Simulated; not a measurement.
# Os2Ga4, PBEsol +U: a self-consistent calculation at fixed positions

Program: an electronic-structure code (development build), plane waves with its own PAW datasets. The cell matches entry 1522721 of the Crystallography Open Database, at 1.037 times its volume per atom.

## Input

Lengths are in Å, energies in eV and positions fractional. Keys for the starting density, mixing and convergence are left out.

```yaml
crystal:
  lattice:
    - [0.0, 4.797819, 0.0]
    - [0.0, -2.39891, 4.426848]
    - [4.171268, 2.39891, 0.0]
  atoms:
    - { symbol: Os, position: [0.0, 0.0, 0.0], spin: 2, spin_axis: [-0.75186, 0.29092, -0.59167] }
    - { symbol: Os, position: [0.25, 0.5, 0.5], spin: 2, spin_axis: [-0.87321, -0.1978, 0.4454] }
    - { symbol: Ga, position: [0.67, 0.0, 0.66] }
    - { symbol: Ga, position: [0.33, 0.0, 0.34] }
    - { symbol: Ga, position: [0.58, 0.5, 0.84] }
    - { symbol: Ga, position: [0.92, 0.5, 0.16] }
kpoints:
  mp_grid: { grid: [5, 4, 4], shift: [0.5, 0.5, 0.5] }
magnetization:
  noncollinear: true
  spin_orbit: false
scf:
  occupations: { method: fermi_dirac }
hamiltonian:
  pseudopotentials: { kind: paw }
  xc: pbesol
  hubbard:
    projectors: all-electron-ortho-atomic
    sites: [{ species: Os, l: d, u_eff: 2.24 }]
basis:
  ecutwfc: 420
```

## Result

- Free energy: -37471.5244 eV per cell, -6245.2541 eV per atom (its zero depends on the PAW datasets)
- Energy extrapolated to zero smearing: -37471.5233 eV per cell
- Valence electrons: 84
- k-points at the start of the run: 80
- Spin: spinor wavefunctions, with every site's spin moment under 0.01 μB

Electrons near each atom are the smooth valence density's integral over a sphere (radii in Å: Os 1.40, Ga 1.40). The spheres may overlap, only waves up to 11 Å⁻¹ are summed, and the values aren't ionic charges.

| Atom | Electrons |
|---|---|
| Os 1 | 14.93 |
| Os 2 | 14.93 |
| Ga 3 | 12.37 |
| Ga 4 | 12.37 |
| Ga 5 | 12.37 |
| Ga 6 | 12.37 |

Eigenvalues of the Hubbard occupation matrices (spin and orbital together):

- Os 1 5d: 0.67 0.67 0.72 0.72 0.73 0.73 0.74 0.74 0.79 0.79
- Os 2 5d: 0.67 0.67 0.72 0.72 0.73 0.73 0.74 0.74 0.79 0.79

Long-wave Fourier components of the smooth valence density, as its integral over the cell times exp(-iG·r), in electrons:

| h k l | d, Å | Re | Im |
|---|---|---|---|
| 1 -1 1 | 3.764 | 1.35 | -1.35 |
| 1 0 1 | 3.764 | 1.34 | 1.34 |
| 1 -1 0 | 3.764 | 1.35 | 1.35 |
| 1 0 0 | 3.764 | 1.34 | -1.34 |
| 0 1 1 | 3.036 | -1.05 | 0.00 |
| 0 1 -1 | 3.036 | -1.05 | 0.00 |
| 1 -2 1 | 2.407 | -0.70 | -0.70 |
| 1 -2 0 | 2.407 | -0.70 | 0.70 |
| 1 1 1 | 2.407 | -0.70 | 0.70 |
| 1 1 0 | 2.407 | -0.70 | -0.70 |
| 1 -1 2 | 2.322 | 22.0 | 22.0 |
| 1 0 2 | 2.322 | 22.0 | -22.0 |
| 1 -1 -1 | 2.322 | 22.0 | -22.0 |
| 1 0 -1 | 2.322 | 22.0 | 22.0 |

This state isn't known to be the ground state.
